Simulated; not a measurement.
# Ta4O12Ag4, LDA: a self-consistent calculation at fixed positions

Program: an electronic-structure code (development build), plane waves with its own PAW datasets. The cell is disordered. It was generated, and needn't be a real material.

## Input

Lengths are in Å, energies in eV and positions fractional. Keys for the starting density, mixing and convergence are left out.

```yaml
crystal:
  lattice:
    - [5.700706, -0.033045, -0.263394]
    - [0.079527, 6.797088, -0.817042]
    - [1.791008, -2.165271, 6.945935]
  atoms:
    - { symbol: Ta, position: [0.511294, 0.525159, 0.503754] }
    - { symbol: Ta, position: [0.566049, 0.052258, 0.447565] }
    - { symbol: Ta, position: [0.659851, 0.202987, 0.868427] }
    - { symbol: Ta, position: [0.980217, 0.723967, 0.141296] }
    - { symbol: O, position: [0.788443, 0.798122, 0.590032] }
    - { symbol: O, position: [0.515743, 0.591184, 0.846951] }
    - { symbol: O, position: [0.642574, 0.201288, 0.197093] }
    - { symbol: O, position: [0.169106, 0.762767, 0.467062] }
    - { symbol: O, position: [0.946278, 0.170812, 0.057697] }
    - { symbol: O, position: [0.947574, 0.446074, 0.829192] }
    - { symbol: O, position: [0.170763, 0.979864, 0.384246] }
    - { symbol: O, position: [0.784765, 0.423773, 0.17195] }
    - { symbol: O, position: [0.359653, 0.333193, 0.204391] }
    - { symbol: O, position: [0.932477, 0.140065, 0.279491] }
    - { symbol: O, position: [0.436439, 0.907206, 0.705008] }
    - { symbol: O, position: [0.207069, 0.166175, 0.884774] }
    - { symbol: Ag, position: [0.3727, 0.97187, 0.071159] }
    - { symbol: Ag, position: [0.008409, 0.440838, 0.520768] }
    - { symbol: Ag, position: [0.043914, 0.847867, 0.799319] }
    - { symbol: Ag, position: [0.474244, 0.633474, 0.167959] }
kpoints:
  mp_grid: { grid: [3, 3, 3], shift: [0.0, 0.0, 0.0] }
magnetization:
  spin_polarized: false
scf:
  occupations: { method: cold, width: 0.0293 }
  lower_state_search: "off"
hamiltonian:
  pseudopotentials: { kind: paw }
  xc: lda
total_charge: 1
basis:
  ecutwfc: 420
```

## Result

- Free energy: -75198.2101 eV per cell, -3759.9105 eV per atom (its zero depends on the PAW datasets)
- Energy extrapolated to zero smearing: -75198.2091 eV per cell
- Valence electrons: 199
- k-points at the start of the run: 14
- Spin: not polarised

Electrons near each atom are the smooth valence density's integral over a sphere (radii in Å: Ta 1.40, O 0.95, Ag 1.40). The spheres may overlap, only waves up to 11 Å⁻¹ are summed, and the values aren't ionic charges.

| Atom | Electrons |
|---|---|
| Ta 1 | 10.62 |
| Ta 2 | 10.71 |
| Ta 3 | 10.56 |
| Ta 4 | 10.58 |
| O 5 | 5.36 |
| O 6 | 5.35 |
| O 7 | 5.50 |
| O 8 | 5.36 |
| O 9 | 5.43 |
| O 10 | 5.38 |
| O 11 | 5.39 |
| O 12 | 5.50 |
| O 13 | 5.44 |
| O 14 | 5.41 |
| O 15 | 5.42 |
| O 16 | 5.34 |
| Ag 17 | 18.07 |
| Ag 18 | 17.96 |
| Ag 19 | 18.10 |
| Ag 20 | 18.20 |

Long-wave Fourier components of the smooth valence density, as its integral over the cell times exp(-iG·r), in electrons:

| h k l | d, Å | Re | Im |
|---|---|---|---|
| 0 0 1 | 6.716 | 9.58 | -13.7 |
| 0 1 0 | 6.259 | 5.41 | 11.2 |
| 0 1 -1 | 5.931 | 24.1 | -7.27 |
| 1 0 0 | 5.567 | -3.16 | -5.31 |
| 1 0 1 | 4.841 | -13.0 | 15.5 |
| 1 1 0 | 4.381 | 13.4 | -13.6 |
| 1 -1 1 | 4.279 | 14.6 | -14.4 |
| 1 -1 0 | 3.969 | -19.5 | -14.9 |
| 1 0 -1 | 3.886 | -8.21 | -23.7 |
| 1 1 -1 | 3.870 | 23.6 | -3.32 |
| 0 1 1 | 3.864 | 9.39 | 3.01 |
| 0 1 -2 | 3.635 | -20.0 | -21.0 |
| 1 1 1 | 3.497 | 4.70 | -17.8 |
| 0 2 -1 | 3.415 | 6.47 | -13.0 |

This state isn't known to be the ground state.
